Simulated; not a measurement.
# CaTiO3, r2SCAN with spin-orbit coupling: a self-consistent calculation at fixed positions

Program: an electronic-structure code (development build), plane waves with its own PAW datasets. The cell matches entry 1567490 of the Crystallography Open Database, at 0.941 times its volume per atom.

## Input

Lengths are in Å, energies in eV and positions fractional. Keys for the starting density, mixing and convergence are left out.

```yaml
crystal:
  lattice:
    - [3.818133, 0.0, 0.0]
    - [0.0, 3.818133, 0.0]
    - [0.0, 0.0, 3.818133]
  atoms:
    - { symbol: Ca, position: [0.0, 0.0, 0.0] }
    - { symbol: Ti, position: [0.5, 0.5, 0.5], spin: 1, spin_axis: [0.0, 0.0, 1.0] }
    - { symbol: O, position: [0.5, 0.5, 0.0] }
    - { symbol: O, position: [0.0, 0.5, 0.5] }
    - { symbol: O, position: [0.5, 0.0, 0.5] }
kpoints:
  mp_grid: { grid: [5, 5, 5], shift: [0.5, 0.5, 0.5] }
magnetization:
  noncollinear: true
  spin_orbit: true
scf:
  occupations: { method: gaussian, width: 0.2048 }
hamiltonian:
  pseudopotentials: { kind: paw_fr }
  xc: r2scan
basis:
  ecutwfc: 500
```

## Result

- Free energy: -6039.4460 eV per cell, -1207.8892 eV per atom (its zero depends on the PAW datasets)
- Energy extrapolated to zero smearing: -6039.4460 eV per cell
- Valence electrons: 40
- k-points at the start of the run: 18
- Spin: spinor wavefunctions, with every site's spin moment under 0.01 μB

Electrons near each atom are the smooth valence density's integral over a sphere (radii in Å: Ca 1.40, Ti 1.40, O 0.95). The spheres may overlap, only waves up to 11 Å⁻¹ are summed, and the values aren't ionic charges.

| Atom | Electrons |
|---|---|
| Ca 1 | 8.34 |
| Ti 2 | 12.46 |
| O 3 | 5.81 |
| O 4 | 5.81 |
| O 5 | 5.81 |

Long-wave Fourier components of the smooth valence density, as its integral over the cell times exp(-iG·r), in electrons:

| h k l | d, Å | Re | Im |
|---|---|---|---|
| 0 0 1 | 3.818 | -6.88 | 0.00 |
| 0 1 0 | 3.818 | -6.88 | 0.00 |
| 1 0 0 | 3.818 | -6.88 | 0.00 |
| 0 1 1 | 2.700 | 7.40 | 0.00 |
| 0 1 -1 | 2.700 | 7.40 | 0.00 |
| 1 0 1 | 2.700 | 7.40 | 0.00 |
| 1 0 -1 | 2.700 | 7.40 | 0.00 |
| 1 1 0 | 2.700 | 7.40 | 0.00 |
| 1 -1 0 | 2.700 | 7.40 | 0.00 |
| 1 1 1 | 2.204 | 9.16 | 0.00 |
| 1 1 -1 | 2.204 | 9.16 | 0.00 |
| 1 -1 1 | 2.204 | 9.16 | 0.00 |
| 1 -1 -1 | 2.204 | 9.16 | 0.00 |
| 0 0 2 | 1.909 | 16.4 | 0.00 |

This state isn't known to be the ground state.
